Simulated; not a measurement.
# GeZr, r2SCAN: a self-consistent calculation at fixed positions

Program: an electronic-structure code (development build), plane waves with its own PAW datasets. The cell is a known structure type with other elements put in, at an estimated volume. It was generated, and needn't be a real material.

## Input

Lengths are in Å, energies in eV and positions fractional. Keys for the starting density, mixing and convergence are left out.

```yaml
crystal:
  lattice:
    - [0.0, 2.626407, 2.626407]
    - [2.626407, 0.0, 2.626407]
    - [2.626407, 2.626407, 0.0]
  atoms:
    - { symbol: Ge, position: [0.0, 0.0, 0.0] }
    - { symbol: Zr, position: [0.5, 0.5, 0.5] }
kpoints:
  mp_grid: { grid: [6, 6, 6], shift: [0.0, 0.0, 0.0] }
magnetization:
  spin_polarized: false
scf:
  occupations: { method: fermi_dirac }
  lower_state_search: "off"
hamiltonian:
  pseudopotentials: { kind: paw }
  xc: r2scan
basis:
  ecutwfc: 500
```

## Result

- Free energy: -8499.4106 eV per cell, -4249.7053 eV per atom (its zero depends on the PAW datasets)
- Energy extrapolated to zero smearing: -8499.4032 eV per cell
- Valence electrons: 26
- k-points at the start of the run: 16
- Spin: not polarised

Electrons near each atom are the smooth valence density's integral over a sphere (radii in Å: Ge 1.40, Zr 1.40). The spheres may overlap, only waves up to 11 Å⁻¹ are summed, and the values aren't ionic charges.

| Atom | Electrons |
|---|---|
| Ge 1 | 13.66 |
| Zr 2 | 10.25 |

Long-wave Fourier components of the smooth valence density, as its integral over the cell times exp(-iG·r), in electrons:

| h k l | d, Å | Re | Im |
|---|---|---|---|
| 0 0 1 | 3.033 | 3.84 | 0.00 |
| 0 1 0 | 3.033 | 3.84 | 0.00 |
| 1 0 0 | 3.033 | 3.84 | 0.00 |
| 1 1 1 | 3.033 | 3.84 | 0.00 |
| 0 1 1 | 2.626 | 13.9 | 0.00 |
| 1 0 1 | 2.626 | 13.9 | 0.00 |
| 1 1 0 | 2.626 | 13.9 | 0.00 |
| 0 1 -1 | 1.857 | 9.51 | 0.00 |
| 1 0 -1 | 1.857 | 9.51 | 0.00 |
| 1 1 2 | 1.857 | 9.51 | 0.00 |
| 1 -1 0 | 1.857 | 9.51 | 0.00 |
| 1 2 1 | 1.857 | 9.51 | 0.00 |
| 2 1 1 | 1.857 | 9.51 | 0.00 |
| 1 1 -1 | 1.584 | 4.12 | 0.00 |

This state isn't known to be the ground state.
